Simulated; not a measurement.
# O4Ag4K4, a composed functional: a self-consistent calculation at fixed positions

Program: an electronic-structure code (development build), plane waves with its own PAW datasets. The cell is strained, with displaced atoms. It was generated, and needn't be a real material.

## Input

Lengths are in Å, energies in eV and positions fractional. Keys for the starting density, mixing and convergence are left out.

```yaml
crystal:
  lattice:
    - [-0.05518, -0.059798, 5.40362]
    - [4.830833, -4.954898, 2.706004]
    - [4.927291, 4.996176, -2.806251]
  atoms:
    - { symbol: O, position: [0.235049, 0.207647, 0.201439] }
    - { symbol: O, position: [0.559038, 0.193401, 0.785079] }
    - { symbol: O, position: [0.164665, 0.824024, 0.748105] }
    - { symbol: O, position: [0.001498, 0.806085, 0.238659] }
    - { symbol: Ag, position: [0.406279, 0.21425, 0.500232] }
    - { symbol: Ag, position: [0.391664, 0.499608, 0.786933] }
    - { symbol: Ag, position: [0.079673, 0.795843, 0.4924] }
    - { symbol: Ag, position: [0.106662, 0.477265, 0.185964] }
    - { symbol: K, position: [0.739093, 0.188409, 0.190443] }
    - { symbol: K, position: [0.051428, 0.157158, 0.794012] }
    - { symbol: K, position: [0.743146, 0.841385, 0.85451] }
    - { symbol: K, position: [0.416838, 0.836976, 0.163177] }
kpoints:
  mp_grid: { grid: [4, 3, 3], shift: [0.0, 0.0, 0.5] }
magnetization:
  spin_polarized: false
scf:
  occupations: { method: cold, width: 0.0309 }
  lower_state_search: "off"
hamiltonian:
  pseudopotentials: { kind: paw }
  xc: { exchange: { b88: 0.31, pbe: 0.69 }, correlation: pbesol }
basis:
  ecutwfc: 420
```

## Result

- Free energy: -38864.4532 eV per cell, -3238.7044 eV per atom (its zero depends on the PAW datasets)
- Energy extrapolated to zero smearing: -38864.4532 eV per cell
- Valence electrons: 136
- k-points at the start of the run: 19
- Spin: not polarised

Electrons near each atom are the smooth valence density's integral over a sphere (radii in Å: O 0.95, Ag 1.40, K 1.40). The spheres may overlap, only waves up to 11 Å⁻¹ are summed, and the values aren't ionic charges.

| Atom | Electrons |
|---|---|
| O 1 | 5.67 |
| O 2 | 5.61 |
| O 3 | 5.70 |
| O 4 | 5.69 |
| Ag 5 | 18.26 |
| Ag 6 | 18.04 |
| Ag 7 | 18.98 |
| Ag 8 | 18.31 |
| K 9 | 7.89 |
| K 10 | 7.96 |
| K 11 | 7.90 |
| K 12 | 7.89 |

Long-wave Fourier components of the smooth valence density, as the integral over the cell of the density times exp(-iG·r), in electrons:

| h k l | d, Å | Re | Im |
|---|---|---|---|
| 0 0 1 | 6.973 | -6.80 | 0.05 |
| 0 1 0 | 6.917 | -2.05 | -3.69 |
| 0 1 -1 | 4.945 | -9.98 | -1.39 |
| 0 1 1 | 4.878 | -12.0 | 0.60 |
| 1 1 -1 | 4.785 | -0.88 | -42.1 |
| 1 0 -1 | 4.767 | 1.18 | 34.4 |
| 1 0 0 | 4.697 | 4.35 | -36.5 |
| 1 1 0 | 4.686 | 2.53 | 42.2 |
| 0 0 2 | 3.487 | -25.7 | -4.44 |
| 1 1 -2 | 3.473 | -2.81 | -5.93 |
| 0 2 0 | 3.459 | -22.7 | 7.93 |
| 1 0 -2 | 3.454 | 5.59 | 10.5 |
| 1 2 -1 | 3.427 | -3.31 | -7.21 |
| 1 -1 -1 | 3.407 | -3.33 | 11.3 |

This state isn't known to be the ground state.
